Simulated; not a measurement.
# As4Mn8, PBEsol: a self-consistent calculation at fixed positions

Program: an electronic-structure code (development build), plane waves with its own PAW datasets. The cell is a known structure type with other elements put in, then strained and with its atoms displaced. It was generated, and needn't be a real material.

## Input

Lengths are in Å, energies in eV and positions fractional. Keys for the starting density, mixing and convergence are left out.

```yaml
crystal:
  lattice:
    - [10.157096, -0.00579, 0.039214]
    - [-0.003195, 5.607309, -0.030087]
    - [0.011479, -0.015962, 2.950004]
  atoms:
    - { symbol: As, position: [0.106635, 0.400777, 0.225646] }
    - { symbol: As, position: [0.888474, 0.606319, 0.737561] }
    - { symbol: As, position: [0.609101, 0.09872, 0.747668] }
    - { symbol: As, position: [0.392815, 0.892089, 0.251933] }
    - { symbol: Mn, position: [0.062444, 0.826999, 0.245481] }
    - { symbol: Mn, position: [0.927419, 0.165177, 0.748624] }
    - { symbol: Mn, position: [0.565352, 0.676462, 0.74905] }
    - { symbol: Mn, position: [0.430873, 0.336213, 0.233647] }
    - { symbol: Mn, position: [0.713448, 0.352051, 0.24681] }
    - { symbol: Mn, position: [0.289031, 0.654912, 0.757529] }
    - { symbol: Mn, position: [0.210195, 0.145908, 0.768496] }
    - { symbol: Mn, position: [0.788233, 0.851625, 0.260464] }
kpoints:
  mp_grid: { grid: [2, 3, 6], shift: [0.0, 0.0, 0.5] }
magnetization:
  spin_polarized: false
scf:
  occupations: { method: fermi_dirac, width: 0.0226 }
  lower_state_search: "off"
hamiltonian:
  pseudopotentials: { kind: paw }
  xc: pbesol
basis:
  ecutwfc: 420
```

## Result

- Free energy: -50199.0585 eV per cell, -4183.2549 eV per atom (its zero depends on the PAW datasets)
- Energy extrapolated to zero smearing: -50199.0467 eV per cell
- Valence electrons: 180
- k-points at the start of the run: 18
- Spin: not polarised

Electrons near each atom are the smooth valence density's integral over a sphere (radii in Å: As 1.40, Mn 1.40). The spheres may overlap, only waves up to 11 Å⁻¹ are summed, and the values aren't ionic charges.

| Atom | Electrons |
|---|---|
| As 1 | 14.43 |
| As 2 | 14.51 |
| As 3 | 14.45 |
| As 4 | 14.52 |
| Mn 5 | 14.50 |
| Mn 6 | 14.45 |
| Mn 7 | 14.52 |
| Mn 8 | 14.41 |
| Mn 9 | 14.73 |
| Mn 10 | 14.82 |
| Mn 11 | 14.71 |
| Mn 12 | 14.85 |

Long-wave Fourier components of the smooth valence density, as its integral over the cell times exp(-iG·r), in electrons:

| h k l | d, Å | Re | Im |
|---|---|---|---|
| 1 0 0 | 10.157 | 0.08 | 1.09 |
| 0 1 0 | 5.607 | 0.69 | 2.38 |
| 2 0 0 | 5.078 | -1.27 | 1.74 |
| 1 -1 0 | 4.911 | -1.59 | 1.43 |
| 1 1 0 | 4.907 | -0.79 | 0.23 |
| 2 -1 0 | 3.766 | 13.7 | -1.83 |
| 2 1 0 | 3.762 | -14.0 | 1.10 |
| 3 0 0 | 3.386 | -0.86 | -0.82 |
| 0 0 1 | 2.950 | 2.91 | 0.09 |
| 3 -1 0 | 2.900 | 4.51 | 1.73 |
| 3 1 0 | 2.897 | 3.66 | 3.58 |
| 1 0 1 | 2.839 | -1.71 | -4.63 |
| 1 0 -1 | 2.827 | 1.82 | -3.54 |
| 0 2 0 | 2.804 | -22.9 | 0.61 |

This state isn't known to be the ground state.
